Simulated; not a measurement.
# Ga2V2, a composed functional: a self-consistent calculation at fixed positions

Program: an electronic-structure code (development build), plane waves with its own PAW datasets. The cell is a known structure type with other elements put in, at an estimated volume. It was generated, and needn't be a real material.

## Input

Lengths are in Å, energies in eV and positions fractional. Keys for the starting density, mixing and convergence are left out.

```yaml
crystal:
  lattice:
    - [3.35434115, 0.0, 0.0]
    - [-1.67717008, 2.90494785, 0.0]
    - [0.0, 0.0, 5.46292166]
  atoms:
    - { symbol: Ga, position: [0.6667, 0.3333, 0.5912], spin: 0.0 }
    - { symbol: Ga, position: [0.3334, 0.6667, 0.0912], spin: 0.0 }
    - { symbol: V, position: [0.6667, 0.3333, 0.9688], spin: 2.0 }
    - { symbol: V, position: [0.3334, 0.6667, 0.4688], spin: -2.0 }
kpoints:
  mp_grid: { grid: [6, 6, 4], shift: [0, 0, 0] }
magnetization:
  spin_polarized: true
scf:
  occupations: { method: fermi_dirac }
hamiltonian:
  pseudopotentials: { kind: paw }
  xc:
    exchange: pbe
    correlation: pbe
    exx: { coeff: 0.38, omega: 0.253 }
basis:
  ecutwfc: 420
```

## Result

- Free energy: -13376.0192 eV per cell, -3344.0048 eV per atom (its zero depends on the PAW datasets)
- Energy extrapolated to zero smearing: -13376.0039 eV per cell
- Valence electrons: 52
- k-points at the start of the run: 47
- Spin: collinear
- Total spin moment of the cell: about 0.0 μB

Electrons near each atom are the smooth valence density's integral over a sphere (radii in Å: Ga 1.40, V 1.40). The spheres may overlap, only waves up to 11 Å⁻¹ are summed, and the values aren't ionic charges. The spin moments are the program's own, from other spheres that don't overlap.

| Atom | Electrons | Spin moment, μB |
|---|---|---|
| Ga 1 | 13.59 | -0.03 |
| Ga 2 | 13.59 | 0.03 |
| V 3 | 13.36 | 1.86 |
| V 4 | 13.36 | -1.86 |

Long-wave Fourier components of the smooth valence density, as its integral over the cell times exp(-iG·r), in electrons:

| h k l | d, Å | Re | Im |
|---|---|---|---|
| 0 1 0 | 2.905 | -17.1 | 0.00 |
| 1 0 0 | 2.905 | -17.2 | 0.01 |
| 1 -1 0 | 2.905 | -17.2 | 0.01 |
| 0 0 2 | 2.732 | 21.6 | -9.72 |
| 0 1 1 | 2.565 | 10.3 | -0.57 |
| 0 1 -1 | 2.565 | -10.3 | -0.57 |
| 1 0 1 | 2.565 | -10.3 | 0.56 |
| 1 0 -1 | 2.565 | 10.3 | 0.55 |
| 1 -1 1 | 2.565 | 10.3 | -0.56 |
| 1 -1 -1 | 2.565 | -10.3 | -0.55 |
| 0 1 2 | 1.990 | -8.15 | 4.03 |
| 0 1 -2 | 1.990 | -8.15 | -4.03 |
| 1 0 2 | 1.990 | -8.17 | 4.04 |
| 1 0 -2 | 1.990 | -8.17 | -4.04 |

This state isn't known to be the ground state.
